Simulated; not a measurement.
# BaTiO3, HSE06: a self-consistent calculation at fixed positions

Program: an electronic-structure code (development build), plane waves with its own PAW datasets. The cell is a known structure type with other elements put in, at an estimated volume. It was generated, and needn't be a real material.

## Input

Lengths are in Å, energies in eV and positions fractional. Keys for the starting density, mixing and convergence are left out.

```yaml
crystal:
  lattice:
    - [3.96007005, 0.0, 0.0]
    - [0.0, 3.96007005, 0.0]
    - [0.0, 0.0, 3.96007005]
  atoms:
    - { symbol: Ba, position: [0.5, 0.5, 0.5] }
    - { symbol: Ti, position: [0.0, 0.0, 0.0] }
    - { symbol: O, position: [0.0, 0.0, 0.5] }
    - { symbol: O, position: [0.5, 0.0, 0.0] }
    - { symbol: O, position: [0.0, 0.5, 0.0] }
kpoints:
  mp_grid: { grid: [2, 2, 2], shift: [0, 0, 0] }
magnetization:
  spin_polarized: false
scf:
  occupations: { method: fermi_dirac }
hamiltonian:
  pseudopotentials: { kind: paw }
  xc: hse06
basis:
  ecutwfc: 420
```

## Result

The hybrid ran on the mesh above. Its free energy and density were then corrected to a 5×5×5 mesh, by adding the change that a PBE run showed between the two meshes.

- Free energy: -10163.5082 eV per cell, -2032.7016 eV per atom (its zero depends on the PAW datasets)
- Valence electrons: 40
- k-points at the start of the run: 4
- Spin: not polarised

Electrons near each atom are the smooth valence density's integral over a sphere (radii in Å: Ba 1.40, Ti 1.40, O 0.95). The spheres may overlap, only waves up to 11 Å⁻¹ are summed, and the values aren't ionic charges.

| Atom | Electrons |
|---|---|
| Ba 1 | 7.45 |
| Ti 2 | 11.76 |
| O 3 | 5.77 |
| O 4 | 5.77 |
| O 5 | 5.77 |

Long-wave Fourier components of the smooth valence density, as its integral over the cell times exp(-iG·r), in electrons:

| h k l | d, Å | Re | Im |
|---|---|---|---|
| 0 0 1 | 3.960 | 8.47 | 0.00 |
| 0 1 0 | 3.960 | 8.47 | 0.00 |
| 1 0 0 | 3.960 | 8.47 | 0.00 |
| 0 1 1 | 2.800 | 5.34 | 0.00 |
| 0 1 -1 | 2.800 | 5.34 | 0.00 |
| 1 0 1 | 2.800 | 5.34 | 0.00 |
| 1 0 -1 | 2.800 | 5.34 | 0.00 |
| 1 1 0 | 2.800 | 5.34 | 0.00 |
| 1 -1 0 | 2.800 | 5.34 | 0.00 |
| 1 1 1 | 2.286 | -7.04 | 0.00 |
| 1 1 -1 | 2.286 | -7.04 | 0.00 |
| 1 -1 1 | 2.286 | -7.04 | 0.00 |
| 1 -1 -1 | 2.286 | -7.04 | 0.00 |
| 0 0 2 | 1.980 | 14.6 | 0.00 |

This state isn't known to be the ground state.
